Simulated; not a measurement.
# Au3Eu4Ga4Ge4, r2SCAN: a self-consistent calculation at fixed positions

Program: an electronic-structure code (development build), plane waves with its own PAW datasets. The cell is a stack of two films. It was generated, and needn't be a real material.

## Input

Lengths are in Å, energies in eV and positions fractional. Keys for the starting density, mixing and convergence are left out.

```yaml
crystal:
  lattice:
    - [3.586678, -0.01617, 0.064022]
    - [1.779335, 3.020541, 0.044225]
    - [0.557936, 0.122908, 30.439359]
  atoms:
    - { symbol: Au, position: [0.252185, 0.562977, 0.024883] }
    - { symbol: Au, position: [0.569283, 0.83328, 0.073236] }
    - { symbol: Au, position: [0.808474, 0.241696, 0.125771] }
    - { symbol: Eu, position: [0.818116, 0.556463, 0.617317] }
    - { symbol: Eu, position: [0.87195, 0.578148, 0.209444] }
    - { symbol: Eu, position: [0.866176, 0.550653, 0.825739] }
    - { symbol: Eu, position: [0.892445, 0.625585, 0.407705] }
    - { symbol: Ga, position: [0.559138, 0.196122, 0.742743] }
    - { symbol: Ga, position: [0.256233, 0.785239, 0.325138] }
    - { symbol: Ga, position: [0.524381, 0.247522, 0.908738] }
    - { symbol: Ga, position: [0.185492, 0.876609, 0.496501] }
    - { symbol: Ge, position: [0.198826, 0.893463, 0.724043] }
    - { symbol: Ge, position: [0.485929, 0.227309, 0.298759] }
    - { symbol: Ge, position: [0.192705, 0.865701, 0.941291] }
    - { symbol: Ge, position: [0.566779, 0.188799, 0.524485] }
kpoints:
  mp_grid: { grid: [6, 6, 1], shift: [0.0, 0.0, 0.5] }
magnetization:
  spin_polarized: false
scf:
  occupations: { method: fermi_dirac }
  lower_state_search: standard
hamiltonian:
  pseudopotentials: { kind: paw }
  xc: r2scan
basis:
  ecutwfc: 500
```

## Result

- Free energy: -106946.9064 eV per cell, -7129.7938 eV per atom (its zero depends on the PAW datasets)
- Energy extrapolated to zero smearing: -106946.6068 eV per cell
- Valence electrons: 233
- k-points at the start of the run: 20
- Spin: not polarised

Electrons near each atom are the smooth valence density's integral over a sphere (radii in Å: Au 1.40, Eu 1.40, Ga 1.40, Ge 1.40). The spheres may overlap, only waves up to 11 Å⁻¹ are summed, and the values aren't ionic charges.

| Atom | Electrons |
|---|---|
| Au 1 | 18.04 |
| Au 2 | 18.33 |
| Au 3 | 18.03 |
| Eu 4 | 14.74 |
| Eu 5 | 14.75 |
| Eu 6 | 14.78 |
| Eu 7 | 14.75 |
| Ga 8 | 13.03 |
| Ga 9 | 13.04 |
| Ga 10 | 12.59 |
| Ga 11 | 12.70 |
| Ge 12 | 13.72 |
| Ge 13 | 13.77 |
| Ge 14 | 13.28 |
| Ge 15 | 13.46 |

Long-wave Fourier components of the smooth valence density, as its integral over the cell times exp(-iG·r), in electrons:

| h k l | d, Å | Re | Im |
|---|---|---|---|
| 0 0 1 | 30.424 | 18.5 | -8.24 |
| 0 0 2 | 15.212 | 9.82 | -5.07 |
| 0 0 3 | 10.141 | 2.70 | -17.0 |
| 0 0 4 | 7.606 | 8.73 | -18.1 |
| 0 0 5 | 6.085 | -29.2 | 13.2 |
| 0 0 6 | 5.071 | -12.2 | -3.83 |
| 0 0 7 | 4.346 | -15.6 | -19.2 |
| 0 0 8 | 3.803 | -0.47 | 0.25 |
| 0 0 9 | 3.380 | -39.9 | 25.6 |
| 1 0 0 | 3.098 | -8.59 | 5.27 |
| 1 0 1 | 3.090 | -3.21 | -4.44 |
| 1 0 -1 | 3.073 | -12.4 | -1.36 |
| 1 1 0 | 3.072 | 6.69 | 9.84 |
| 1 1 1 | 3.068 | 7.29 | 4.35 |

This state isn't known to be the ground state.
